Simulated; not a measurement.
# Ru3B2Th, PBE with spin-orbit coupling: a self-consistent calculation at fixed positions

Program: an electronic-structure code (development build), plane waves with its own PAW datasets. The cell is strained, with displaced atoms. It was generated, and needn't be a real material.

## Input

Lengths are in Å, energies in eV and positions fractional. Keys for the starting density, mixing and convergence are left out.

```yaml
crystal:
  lattice:
    - [5.489547, 0.016046, 0.013544]
    - [-2.730877, 4.864976, 0.076576]
    - [0.007522, 0.053448, 3.166627]
  atoms:
    - { symbol: Ru, position: [0.511938, 0.973908, 0.538606] }
    - { symbol: Ru, position: [0.461178, 0.505029, 0.502612] }
    - { symbol: Ru, position: [0.001132, 0.485258, 0.506709] }
    - { symbol: B, position: [0.313935, 0.599175, 0.011461] }
    - { symbol: B, position: [0.713479, 0.381168, 0.952468] }
    - { symbol: Th, position: [0.972008, 0.998623, 0.155543] }
kpoints:
  mp_grid: { grid: [4, 4, 6], shift: [0.5, 0.5, 0.0] }
magnetization:
  noncollinear: true
  spin_orbit: true
scf:
  occupations: { method: cold, width: 0.045 }
hamiltonian:
  pseudopotentials: { kind: paw_fr }
  xc: pbe
basis:
  ecutwfc: 420
```

## Result

- Free energy: -31260.0196 eV per cell, -5210.0033 eV per atom (its zero depends on the PAW datasets)
- Energy extrapolated to zero smearing: -31260.0197 eV per cell
- Valence electrons: 66
- k-points at the start of the run: 48
- Spin: spinor wavefunctions, with every site's spin moment under 0.01 μB

Electrons near each atom are the smooth valence density's integral over a sphere (radii in Å: Ru 1.40, B 1.15, Th 1.40). The spheres may overlap, only waves up to 11 Å⁻¹ are summed, and the values aren't ionic charges.

| Atom | Electrons |
|---|---|
| Ru 1 | 15.31 |
| Ru 2 | 15.84 |
| Ru 3 | 15.74 |
| B 4 | 3.44 |
| B 5 | 2.91 |
| Th 6 | 8.75 |

Long-wave Fourier components of the smooth valence density, as its integral over the cell times exp(-iG·r), in electrons:

| h k l | d, Å | Re | Im |
|---|---|---|---|
| 0 1 0 | 4.871 | -9.04 | 1.19 |
| 1 0 0 | 4.794 | -6.58 | -0.82 |
| 1 -1 0 | 4.771 | -7.26 | 9.46 |
| 0 0 1 | 3.165 | -24.8 | -0.21 |
| 1 1 0 | 2.802 | -4.03 | 0.92 |
| 1 -2 0 | 2.788 | -2.92 | -0.85 |
| 2 -1 0 | 2.745 | -2.98 | -5.78 |
| 0 1 1 | 2.696 | 8.92 | -2.04 |
| 1 0 1 | 2.667 | 8.87 | -2.53 |
| 1 -1 -1 | 2.653 | 8.88 | 0.04 |
| 1 -1 1 | 2.622 | 9.25 | -9.35 |
| 1 0 -1 | 2.616 | 8.83 | 5.81 |
| 0 1 -1 | 2.614 | 8.61 | 0.14 |
| 0 2 0 | 2.435 | 25.1 | 3.42 |

This state isn't known to be the ground state.
